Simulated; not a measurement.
# Al2N2, PBE0: a self-consistent calculation at fixed positions

Program: an electronic-structure code (development build), plane waves with its own PAW datasets. The cell matches entry 9008860 of the Crystallography Open Database, at 0.988 times its volume per atom.

## Input

Lengths are in Å, energies in eV and positions fractional. Keys for the starting density, mixing and convergence are left out.

```yaml
crystal:
  lattice:
    - [3.097944, 0.0, 0.0]
    - [-1.548972, 2.682903, 0.0]
    - [0.0, 0.0, 4.957109]
  atoms:
    - { symbol: Al, position: [0.33333, 0.66667, 0.0] }
    - { symbol: Al, position: [0.66666, 0.33333, 0.5] }
    - { symbol: "N", position: [0.33333, 0.66667, 0.385] }
    - { symbol: "N", position: [0.66666, 0.33333, 0.885] }
kpoints:
  mp_grid: { grid: [4, 4, 2], shift: [0, 0, 0] }
magnetization:
  spin_polarized: false
scf:
  occupations: { method: fermi_dirac, width: 0.0678 }
hamiltonian:
  pseudopotentials: { kind: paw }
  xc: pbe0
basis:
  ecutwfc: 420
```

## Result

The hybrid ran on the mesh above. Its free energy and density were then corrected to a 7×7×4 mesh, by adding the change that a PBE run showed between the two meshes.

- Free energy: -1849.8937 eV per cell, -462.4734 eV per atom (its zero depends on the PAW datasets)
- Valence electrons: 16
- k-points at the start of the run: 8
- Spin: not polarised

Electrons near each atom are the smooth valence density's integral over a sphere (radii in Å: Al 1.40, N 1.02). The spheres may overlap, only waves up to 11 Å⁻¹ are summed, and the values aren't ionic charges.

| Atom | Electrons |
|---|---|
| Al 1 | 3.51 |
| Al 2 | 3.51 |
| N 3 | 5.22 |
| N 4 | 5.22 |

Long-wave Fourier components of the smooth valence density, as its integral over the cell times exp(-iG·r), in electrons:

| h k l | d, Å | Re | Im |
|---|---|---|---|
| 0 1 0 | 2.683 | -3.58 | 0.00 |
| 1 0 0 | 2.683 | -3.58 | 0.00 |
| 1 -1 0 | 2.683 | -3.58 | 0.00 |
| 0 0 2 | 2.479 | 1.06 | 5.99 |
| 0 1 1 | 2.360 | 3.23 | -3.49 |
| 0 1 -1 | 2.360 | -3.23 | -3.49 |
| 1 0 1 | 2.360 | -3.23 | 3.49 |
| 1 0 -1 | 2.360 | 3.23 | 3.49 |
| 1 -1 1 | 2.360 | 3.23 | -3.49 |
| 1 -1 -1 | 2.360 | -3.23 | -3.49 |
| 0 1 2 | 1.821 | -0.15 | -1.68 |
| 0 1 -2 | 1.821 | -0.15 | 1.68 |
| 1 0 2 | 1.821 | -0.15 | -1.68 |
| 1 0 -2 | 1.821 | -0.15 | 1.68 |

This state isn't known to be the ground state.
